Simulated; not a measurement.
# MgSn11O24, LDA: a self-consistent calculation at fixed positions

Program: an electronic-structure code (development build), plane waves with its own PAW datasets. The cell is a crystal's, with a point defect. It was generated, and needn't be a real material.

## Input

Lengths are in Å, energies in eV and positions fractional. Keys for the starting density, mixing and convergence are left out.

```yaml
crystal:
  lattice:
    - [4.76931857, 4.76931857, 0.0]
    - [-4.76931857, 4.76931857, 0.0]
    - [0.0, 0.0, 9.44325078]
  atoms:
    - { symbol: Mg, position: [0.0, 0.0, 0.0] }
    - { symbol: Sn, position: [0.0, 0.0, 0.333333333] }
    - { symbol: Sn, position: [0.0, 0.0, 0.666666667] }
    - { symbol: Sn, position: [0.5, 0.5, 0.0] }
    - { symbol: Sn, position: [0.5, 0.5, 0.333333333] }
    - { symbol: Sn, position: [0.5, 0.5, 0.666666667] }
    - { symbol: Sn, position: [0.5, 0.0, 0.166666667] }
    - { symbol: Sn, position: [0.5, 0.0, 0.5] }
    - { symbol: Sn, position: [0.5, 0.0, 0.833333333] }
    - { symbol: Sn, position: [0.0, 0.5, 0.166666667] }
    - { symbol: Sn, position: [0.0, 0.5, 0.5] }
    - { symbol: Sn, position: [0.0, 0.5, 0.833333333] }
    - { symbol: O, position: [0.304, 0.0, 0.0], spin: 0.1667 }
    - { symbol: O, position: [0.304, 0.0, 0.333333333] }
    - { symbol: O, position: [0.304, 0.0, 0.666666667] }
    - { symbol: O, position: [0.804, 0.5, 0.0] }
    - { symbol: O, position: [0.804, 0.5, 0.333333333] }
    - { symbol: O, position: [0.804, 0.5, 0.666666667] }
    - { symbol: O, position: [0.696, 0.0, 0.0], spin: 0.1667 }
    - { symbol: O, position: [0.696, 0.0, 0.333333333] }
    - { symbol: O, position: [0.696, 0.0, 0.666666667] }
    - { symbol: O, position: [0.196, 0.5, 0.0] }
    - { symbol: O, position: [0.196, 0.5, 0.333333333] }
    - { symbol: O, position: [0.196, 0.5, 0.666666667] }
    - { symbol: O, position: [0.5, 0.696, 0.166666667] }
    - { symbol: O, position: [0.5, 0.696, 0.5] }
    - { symbol: O, position: [0.5, 0.696, 0.833333333] }
    - { symbol: O, position: [0.0, 0.196, 0.166666667], spin: 0.1667 }
    - { symbol: O, position: [0.0, 0.196, 0.5] }
    - { symbol: O, position: [0.0, 0.196, 0.833333333], spin: 0.1667 }
    - { symbol: O, position: [0.5, 0.304, 0.166666667] }
    - { symbol: O, position: [0.5, 0.304, 0.5] }
    - { symbol: O, position: [0.5, 0.304, 0.833333333] }
    - { symbol: O, position: [0.0, 0.804, 0.166666667], spin: 0.1667 }
    - { symbol: O, position: [0.0, 0.804, 0.5] }
    - { symbol: O, position: [0.0, 0.804, 0.833333333], spin: 0.1667 }
kpoints:
  mp_grid: { grid: [3, 3, 2], shift: [0.5, 0.5, 0.0] }
magnetization:
  spin_polarized: true
scf:
  occupations: { method: fermi_dirac, width: 0.0126 }
hamiltonian:
  pseudopotentials: { kind: paw }
  xc: lda
basis:
  ecutwfc: 420
total_charge: -1
```

## Result

- Free energy: -79893.3471 eV per cell, -2219.2596 eV per atom (its zero depends on the PAW datasets)
- Energy extrapolated to zero smearing: -79893.3454 eV per cell
- Valence electrons: 309
- k-points at the start of the run: 8
- Spin: collinear

Electrons near each atom are the smooth valence density's integral over a sphere (radii in Å: Mg 1.40, Sn 1.40, O 0.95). The spheres may overlap, only waves up to 11 Å⁻¹ are summed, and the values aren't ionic charges. The spin moments are the program's own, from other spheres that don't overlap.

| Atom | Electrons | Spin moment, μB |
|---|---|---|
| Mg 1 | 9.84 | 0.00 |
| Sn 2 | 12.82 | 0.00 |
| Sn 3 | 12.82 | 0.00 |
| Sn 4 | 12.82 | 0.00 |
| Sn 5 | 12.83 | 0.00 |
| Sn 6 | 12.83 | 0.00 |
| Sn 7 | 12.83 | 0.00 |
| Sn 8 | 12.83 | 0.00 |
| Sn 9 | 12.83 | 0.00 |
| Sn 10 | 12.83 | 0.00 |
| Sn 11 | 12.82 | 0.00 |
| Sn 12 | 12.83 | 0.00 |
| O 13 | 5.68 | 0.01 |
| O 14 | 5.75 | 0.00 |
| O 15 | 5.75 | 0.00 |
| O 16 | 5.75 | 0.00 |
| O 17 | 5.76 | 0.00 |
| O 18 | 5.76 | 0.00 |
| O 19 | 5.68 | 0.01 |
| O 20 | 5.75 | 0.00 |
| O 21 | 5.75 | 0.00 |
| O 22 | 5.75 | 0.00 |
| O 23 | 5.76 | 0.00 |
| O 24 | 5.76 | 0.00 |
| O 25 | 5.75 | 0.00 |
| O 26 | 5.76 | 0.00 |
| O 27 | 5.75 | 0.00 |
| O 28 | 5.69 | 0.01 |
| O 29 | 5.76 | 0.00 |
| O 30 | 5.69 | 0.01 |
| O 31 | 5.75 | 0.00 |
| O 32 | 5.76 | 0.00 |
| O 33 | 5.75 | 0.00 |
| O 34 | 5.69 | 0.01 |
| O 35 | 5.76 | 0.00 |
| O 36 | 5.69 | 0.01 |

Long-wave Fourier components of the smooth valence density, as its integral over the cell times exp(-iG·r), in electrons:

| h k l | d, Å | Re | Im |
|---|---|---|---|
| 0 0 1 | 9.443 | -3.34 | 0.00 |
| 0 1 0 | 6.745 | -2.91 | 0.00 |
| 1 0 0 | 6.745 | -2.86 | 0.00 |
| 0 1 1 | 5.489 | -2.55 | 0.00 |
| 0 1 -1 | 5.489 | -2.55 | 0.00 |
| 1 0 1 | 5.489 | -2.59 | 0.00 |
| 1 0 -1 | 5.489 | -2.59 | 0.00 |
| 1 1 0 | 4.769 | -2.31 | 0.00 |
| 1 -1 0 | 4.769 | -2.31 | 0.00 |
| 0 0 2 | 4.722 | -2.29 | 0.00 |
| 1 1 1 | 4.257 | -2.02 | 0.00 |
| 1 1 -1 | 4.257 | -2.02 | 0.00 |
| 1 -1 1 | 4.257 | -2.02 | 0.00 |
| 1 -1 -1 | 4.257 | -2.02 | 0.00 |

This state isn't known to be the ground state.
